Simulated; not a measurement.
# Sb2NdNi2, PBE: a self-consistent calculation at fixed positions

Program: an electronic-structure code (development build), plane waves with its own PAW datasets. The cell matches entry 1538980 of the Crystallography Open Database, at 1.040 times its volume per atom.

## Input

Lengths are in Å, energies in eV and positions fractional. Keys for the starting density, mixing and convergence are left out.

```yaml
crystal:
  lattice:
    - [0.0, 4.351693, 0.0]
    - [4.351693, 0.0, 0.0]
    - [2.175847, 2.175847, -5.017872]
  atoms:
    - { symbol: Sb, position: [0.375, 0.375, 0.25] }
    - { symbol: Sb, position: [0.625, 0.625, 0.75] }
    - { symbol: Nd, position: [0.0, 0.0, 0.0] }
    - { symbol: Ni, position: [0.75, 0.25, 0.5] }
    - { symbol: Ni, position: [0.25, 0.75, 0.5] }
kpoints:
  mp_grid: { grid: [5, 5, 4], shift: [0.5, 0.5, 0.0] }
magnetization:
  spin_polarized: false
scf:
  occupations: { method: fermi_dirac }
  lower_state_search: "off"
hamiltonian:
  pseudopotentials: { kind: paw }
  xc: pbe
basis:
  ecutwfc: 420
```

## Result

- Free energy: -31980.1059 eV per cell, -6396.0212 eV per atom (its zero depends on the PAW datasets)
- Energy extrapolated to zero smearing: -31979.7820 eV per cell
- Valence electrons: 80
- k-points at the start of the run: 33
- Spin: not polarised

Electrons near each atom are the smooth valence density's integral over a sphere (radii in Å: Sb 1.40, Nd 1.40, Ni 1.38). The spheres may overlap, only waves up to 11 Å⁻¹ are summed, and the values aren't ionic charges.

| Atom | Electrons |
|---|---|
| Sb 1 | 13.53 |
| Sb 2 | 13.53 |
| Nd 3 | 11.58 |
| Ni 4 | 17.82 |
| Ni 5 | 17.82 |

Long-wave Fourier components of the smooth valence density, as its integral over the cell times exp(-iG·r), in electrons:

| h k l | d, Å | Re | Im |
|---|---|---|---|
| 0 0 1 | 5.018 | -22.1 | 0.00 |
| 0 1 1 | 3.993 | -6.53 | 0.00 |
| 1 0 1 | 3.993 | -6.53 | 0.00 |
| 0 1 0 | 3.993 | -6.53 | 0.00 |
| 1 0 0 | 3.993 | -6.53 | 0.00 |
| 1 1 1 | 3.077 | -2.85 | 0.00 |
| 1 -1 0 | 3.077 | -2.85 | 0.00 |
| 0 1 2 | 2.652 | 16.7 | 0.00 |
| 1 0 2 | 2.652 | 16.7 | 0.00 |
| 0 1 -1 | 2.652 | 16.7 | 0.00 |
| 1 0 -1 | 2.652 | 16.7 | 0.00 |
| 1 1 2 | 2.623 | 30.8 | 0.00 |
| 1 1 0 | 2.623 | 30.8 | 0.00 |
| 1 -1 1 | 2.623 | 30.8 | 0.00 |

This state isn't known to be the ground state.
